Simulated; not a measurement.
# Cd2Bi4As6, PBE with spin-orbit coupling: a self-consistent calculation at fixed positions

Program: an electronic-structure code (development build), plane waves with its own PAW datasets. The cell is a known structure type with other elements put in, then strained and with its atoms displaced. It was generated, and needn't be a real material.

## Input

Lengths are in Å, energies in eV and positions fractional. Keys for the starting density, mixing and convergence are left out.

```yaml
crystal:
  lattice:
    - [4.19077, 4.720391, -0.258946]
    - [4.241931, -4.765377, -0.021184]
    - [1.728534, 0.185838, -7.988707]
  atoms:
    - { symbol: Cd, position: [0.60887, 0.864387, 0.962238] }
    - { symbol: Cd, position: [0.863489, 0.609304, 0.461721] }
    - { symbol: Bi, position: [0.154275, 0.856756, 0.003765] }
    - { symbol: Bi, position: [0.864937, 0.152613, 0.491239] }
    - { symbol: Bi, position: [0.643476, 0.345367, 0.919995] }
    - { symbol: Bi, position: [0.341197, 0.630415, 0.41614] }
    - { symbol: As, position: [0.172281, 0.072097, 0.665551] }
    - { symbol: As, position: [0.063719, 0.176456, 0.182217] }
    - { symbol: As, position: [0.034584, 0.454732, 0.970886] }
    - { symbol: As, position: [0.456289, 0.046747, 0.459975] }
    - { symbol: As, position: [0.411391, 0.319886, 0.248086] }
    - { symbol: As, position: [0.309995, 0.408916, 0.748114] }
kpoints:
  mp_grid: { grid: [3, 3, 3], shift: [0.5, 0.0, 0.0] }
magnetization:
  noncollinear: true
  spin_orbit: true
scf:
  occupations: { method: fermi_dirac, width: 0.1161 }
hamiltonian:
  pseudopotentials: { kind: paw_fr }
  xc: pbe
basis:
  ecutwfc: 420
```

## Result

- Free energy: -95400.1504 eV per cell, -7950.0125 eV per atom (its zero depends on the PAW datasets)
- Energy extrapolated to zero smearing: -95400.0410 eV per cell
- Valence electrons: 190
- k-points at the start of the run: 14
- Spin: spinor wavefunctions, with every site's spin moment under 0.01 μB

Electrons near each atom are the smooth valence density's integral over a sphere (radii in Å: Cd 1.40, Bi 1.40, As 1.40). The spheres may overlap, only waves up to 11 Å⁻¹ are summed, and the values aren't ionic charges.

| Atom | Electrons |
|---|---|
| Cd 1 | 18.67 |
| Cd 2 | 18.66 |
| Bi 3 | 12.97 |
| Bi 4 | 13.04 |
| Bi 5 | 12.96 |
| Bi 6 | 12.97 |
| As 7 | 14.27 |
| As 8 | 14.26 |
| As 9 | 14.34 |
| As 10 | 14.36 |
| As 11 | 14.23 |
| As 12 | 14.17 |

Long-wave Fourier components of the smooth valence density, as its integral over the cell times exp(-iG·r), in electrons:

| h k l | d, Å | Re | Im |
|---|---|---|---|
| 0 0 1 | 7.919 | -0.90 | -2.99 |
| 0 1 0 | 6.261 | -1.68 | -21.7 |
| 1 0 0 | 6.127 | 1.14 | -19.8 |
| 1 0 1 | 5.447 | 1.51 | -0.34 |
| 0 1 1 | 5.327 | -4.05 | 3.25 |
| 1 -1 0 | 4.738 | 5.70 | 0.87 |
| 0 1 -1 | 4.580 | 0.63 | 2.58 |
| 1 0 -1 | 4.408 | -1.38 | 1.16 |
| 1 -1 1 | 4.159 | -3.23 | 12.2 |
| 1 1 0 | 4.091 | -16.4 | -5.49 |
| 1 1 1 | 4.062 | 0.49 | -1.66 |
| 1 -1 -1 | 3.979 | -2.49 | 11.7 |
| 0 0 2 | 3.960 | 42.8 | 22.6 |
| 1 0 2 | 3.710 | -10.9 | 14.0 |

This state isn't known to be the ground state.
